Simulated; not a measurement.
# Cu2N2Sb8, LDA: a self-consistent calculation at fixed positions

Program: an electronic-structure code (development build), plane waves with its own PAW datasets. The cell is a known structure type with other elements put in, at an estimated volume. It was generated, and needn't be a real material.

## Input

Lengths are in Å, energies in eV and positions fractional. Keys for the starting density, mixing and convergence are left out.

```yaml
crystal:
  lattice:
    - [6.121562, 0.0, 0.0]
    - [0.953532, 7.537391, 0.0]
    - [-0.270442, -0.147929, 6.345053]
  atoms:
    - { symbol: Cu, position: [0.4962, 0.6621, 0.2362] }
    - { symbol: Cu, position: [0.5038, 0.3379, 0.7638] }
    - { symbol: "N", position: [0.0166, 0.1745, 0.267] }
    - { symbol: "N", position: [0.9834, 0.8255, 0.733] }
    - { symbol: Sb, position: [0.2481, 0.3556, 0.4171] }
    - { symbol: Sb, position: [0.7519, 0.6444, 0.5829] }
    - { symbol: Sb, position: [0.2243, 0.8769, 0.4324] }
    - { symbol: Sb, position: [0.7757, 0.1231, 0.5676] }
    - { symbol: Sb, position: [0.7293, 0.3859, 0.0956] }
    - { symbol: Sb, position: [0.2707, 0.6141, 0.9044] }
    - { symbol: Sb, position: [0.7845, 0.9036, 0.0512] }
    - { symbol: Sb, position: [0.2155, 0.0964, 0.9488] }
kpoints:
  mp_grid: { grid: [3, 3, 3], shift: [0.5, 0.0, 0.0] }
magnetization:
  spin_polarized: false
scf:
  occupations: { method: gaussian, width: 0.0415 }
  lower_state_search: "off"
hamiltonian:
  pseudopotentials: { kind: paw }
  xc: lda
basis:
  ecutwfc: 420
```

## Result

- Free energy: -64536.9818 eV per cell, -5378.0818 eV per atom (its zero depends on the PAW datasets)
- Energy extrapolated to zero smearing: -64536.9780 eV per cell
- Valence electrons: 168
- k-points at the start of the run: 14
- Spin: not polarised

Electrons near each atom are the smooth valence density's integral over a sphere (radii in Å: Cu 1.40, N 1.02, Sb 1.40). The spheres may overlap, only waves up to 11 Å⁻¹ are summed, and the values aren't ionic charges.

| Atom | Electrons |
|---|---|
| Cu 1 | 18.70 |
| Cu 2 | 18.70 |
| N 3 | 4.55 |
| N 4 | 4.55 |
| Sb 5 | 12.96 |
| Sb 6 | 12.96 |
| Sb 7 | 12.94 |
| Sb 8 | 12.94 |
| Sb 9 | 13.03 |
| Sb 10 | 13.03 |
| Sb 11 | 12.86 |
| Sb 12 | 12.86 |

Long-wave Fourier components of the smooth valence density, as its integral over the cell times exp(-iG·r), in electrons:

| h k l | d, Å | Re | Im |
|---|---|---|---|
| 0 1 0 | 7.535 | -10.2 | 0.00 |
| 0 0 1 | 6.345 | 2.00 | 0.00 |
| 1 0 0 | 6.069 | -19.6 | 0.00 |
| 1 1 0 | 5.043 | 30.9 | 0.00 |
| 0 1 -1 | 4.910 | -15.3 | 0.00 |
| 0 1 1 | 4.799 | 13.3 | 0.00 |
| 1 0 -1 | 4.474 | -2.69 | 0.00 |
| 1 -1 0 | 4.463 | 30.1 | 0.00 |
| 1 0 1 | 4.302 | -7.48 | 0.00 |
| 1 1 -1 | 4.044 | 40.9 | 0.00 |
| 1 1 1 | 3.858 | -28.6 | 0.00 |
| 0 2 0 | 3.768 | -13.1 | 0.00 |
| 1 -1 -1 | 3.677 | -25.1 | 0.00 |
| 1 -1 1 | 3.625 | 30.1 | 0.00 |

This state isn't known to be the ground state.
